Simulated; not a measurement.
# SbAgBa2Cl6, a composed functional: a self-consistent calculation at fixed positions

Program: an electronic-structure code (development build), plane waves with its own PAW datasets. The cell is a known structure type with other elements put in, at an estimated volume. It was generated, and needn't be a real material.

## Input

Lengths are in Å, energies in eV and positions fractional. Keys for the starting density, mixing and convergence are left out.

```yaml
crystal:
  lattice:
    - [0.0, 5.189709, 5.189709]
    - [5.189709, 0.0, 5.189709]
    - [5.189709, 5.189709, 0.0]
  atoms:
    - { symbol: Sb, position: [0.0, 0.0, 0.0] }
    - { symbol: Ag, position: [0.5, 0.5, 0.5] }
    - { symbol: Ba, position: [0.75, 0.75, 0.75] }
    - { symbol: Ba, position: [0.25, 0.25, 0.25] }
    - { symbol: Cl, position: [0.7522, 0.7522, 0.2478] }
    - { symbol: Cl, position: [0.2478, 0.2478, 0.7522] }
    - { symbol: Cl, position: [0.2478, 0.7522, 0.7522] }
    - { symbol: Cl, position: [0.7522, 0.2478, 0.2478] }
    - { symbol: Cl, position: [0.7522, 0.2478, 0.7522] }
    - { symbol: Cl, position: [0.2478, 0.7522, 0.2478] }
kpoints:
  mp_grid: { grid: [3, 3, 3], shift: [0.0, 0.0, 0.0] }
magnetization:
  spin_polarized: false
scf:
  occupations: { method: fermi_dirac }
  lower_state_search: "off"
hamiltonian:
  pseudopotentials: { kind: paw }
  xc: { exchange: rpbe, correlation: none }
basis:
  ecutwfc: 420
```

## Result

- Free energy: -32101.0504 eV per cell, -3210.1050 eV per atom (its zero depends on the PAW datasets)
- Energy extrapolated to zero smearing: -32100.9594 eV per cell
- Valence electrons: 96
- k-points at the start of the run: 4
- Spin: not polarised

Electrons near each atom are the smooth valence density's integral over a sphere (radii in Å: Sb 1.40, Ag 1.40, Ba 1.40, Cl 1.28). The spheres may overlap, only waves up to 11 Å⁻¹ are summed, and the values aren't ionic charges.

| Atom | Electrons |
|---|---|
| Sb 1 | 13.15 |
| Ag 2 | 18.10 |
| Ba 3 | 7.28 |
| Ba 4 | 7.28 |
| Cl 5 | 6.28 |
| Cl 6 | 6.28 |
| Cl 7 | 6.28 |
| Cl 8 | 6.28 |
| Cl 9 | 6.28 |
| Cl 10 | 6.28 |

Long-wave Fourier components of the smooth valence density, as its integral over the cell times exp(-iG·r), in electrons:

| h k l | d, Å | Re | Im |
|---|---|---|---|
| 0 1 0 | 5.993 | -3.78 | 0.00 |
| 1 0 0 | 5.993 | -3.78 | 0.00 |
| 1 1 1 | 5.993 | -3.78 | 0.00 |
| 0 0 1 | 5.993 | -3.78 | 0.00 |
| 0 1 1 | 5.190 | 26.9 | 0.00 |
| 1 0 1 | 5.190 | 26.9 | 0.00 |
| 1 1 0 | 5.190 | 26.9 | 0.00 |
| 1 1 2 | 3.670 | 24.8 | 0.00 |
| 1 -1 0 | 3.670 | 24.8 | 0.00 |
| 0 1 -1 | 3.670 | 24.8 | 0.00 |
| 1 0 -1 | 3.670 | 24.8 | 0.00 |
| 1 2 1 | 3.670 | 24.8 | 0.00 |
| 2 1 1 | 3.670 | 24.8 | 0.00 |
| 0 1 2 | 3.130 | -4.00 | 0.00 |

This state isn't known to be the ground state.
